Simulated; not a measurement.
# O6TiRuB2, r2SCAN +U: a self-consistent calculation at fixed positions

Program: an electronic-structure code (development build), plane waves with its own PAW datasets. The cell is a crystal's, with a point defect. It was generated, and needn't be a real material.

## Input

Lengths are in Å, energies in eV and positions fractional. Keys for the starting density, mixing and convergence are left out.

```yaml
crystal:
  lattice:
    - [2.307667, 4.118649, 0.062127]
    - [-2.359844, 4.148773, 0.044835]
    - [0.035835, -2.689941, 4.939293]
  atoms:
    - { symbol: O, position: [0.919994, 0.261254, 0.748315] }
    - { symbol: O, position: [0.529648, 0.955886, 0.75618] }
    - { symbol: O, position: [0.221836, 0.558919, 0.731872] }
    - { symbol: O, position: [0.040373, 0.794261, 0.247488] }
    - { symbol: O, position: [0.429937, 0.029227, 0.243333] }
    - { symbol: O, position: [0.761389, 0.478794, 0.261266] }
    - { symbol: Ti, position: [0.9994, 0.996749, 0.981841], spin: 1.0 }
    - { symbol: Ru, position: [0.508582, 0.484495, 0.501443], spin: -2.0 }
    - { symbol: B, position: [0.262846, 0.246543, 0.733214] }
    - { symbol: B, position: [0.741929, 0.771294, 0.263924] }
kpoints:
  mp_grid: { grid: [5, 5, 4], shift: [0.5, 0.0, 0.0] }
magnetization:
  spin_polarized: true
scf:
  occupations: { method: fermi_dirac, width: 0.0896 }
  lower_state_search: "off"
hamiltonian:
  pseudopotentials: { kind: paw }
  xc: r2scan
  hubbard:
    projectors: atomic
    sites:
      - { species: Ru, l: d, u_eff: 1.96 }
      - { species: Ti, l: d, u_eff: 3.82 }
basis:
  ecutwfc: 500
```

## Result

- Free energy: -12121.1301 eV per cell, -1212.1130 eV per atom (its zero depends on the PAW datasets)
- Energy extrapolated to zero smearing: -12121.1300 eV per cell
- Valence electrons: 70
- k-points at the start of the run: 51
- Spin: collinear
- Total spin moment of the cell: about 0.0 μB

Electrons near each atom are the smooth valence density's integral over a sphere (radii in Å: O 0.95, Ti 1.40, Ru 1.40, B 1.15). The spheres may overlap, only waves up to 11 Å⁻¹ are summed, and the values aren't ionic charges. The spin moments are the program's own, from other spheres that don't overlap.

| Atom | Electrons | Spin moment, μB |
|---|---|---|
| O 1 | 5.85 | -0.05 |
| O 2 | 5.96 | 0.00 |
| O 3 | 5.94 | -0.01 |
| O 4 | 5.83 | -0.02 |
| O 5 | 5.96 | -0.01 |
| O 6 | 5.94 | -0.01 |
| Ti 7 | 11.34 | 0.71 |
| Ru 8 | 15.17 | -0.59 |
| B 9 | 4.70 | 0.00 |
| B 10 | 5.13 | 0.00 |

Long-wave Fourier components of the smooth valence density, as its integral over the cell times exp(-iG·r), in electrons:

| h k l | d, Å | Re | Im |
|---|---|---|---|
| 0 0 1 | 4.974 | -4.38 | 1.06 |
| 1 1 -1 | 3.956 | -1.37 | -1.64 |
| 0 1 0 | 3.948 | -1.57 | 0.52 |
| 1 0 0 | 3.920 | -2.18 | 0.70 |
| 1 1 0 | 3.656 | 12.3 | -1.18 |
| 0 1 -1 | 3.575 | 12.3 | 2.08 |
| 1 0 -1 | 3.525 | 12.4 | -0.84 |
| 1 0 1 | 2.768 | 19.8 | 0.03 |
| 0 1 1 | 2.764 | 22.8 | 0.31 |
| 1 1 -2 | 2.733 | 19.0 | 1.03 |
| 0 0 2 | 2.487 | -11.0 | 0.67 |
| 1 1 1 | 2.450 | -3.55 | 0.52 |
| 0 1 -2 | 2.403 | -2.84 | -3.40 |
| 1 2 -1 | 2.386 | 2.53 | 2.63 |

This state isn't known to be the ground state.
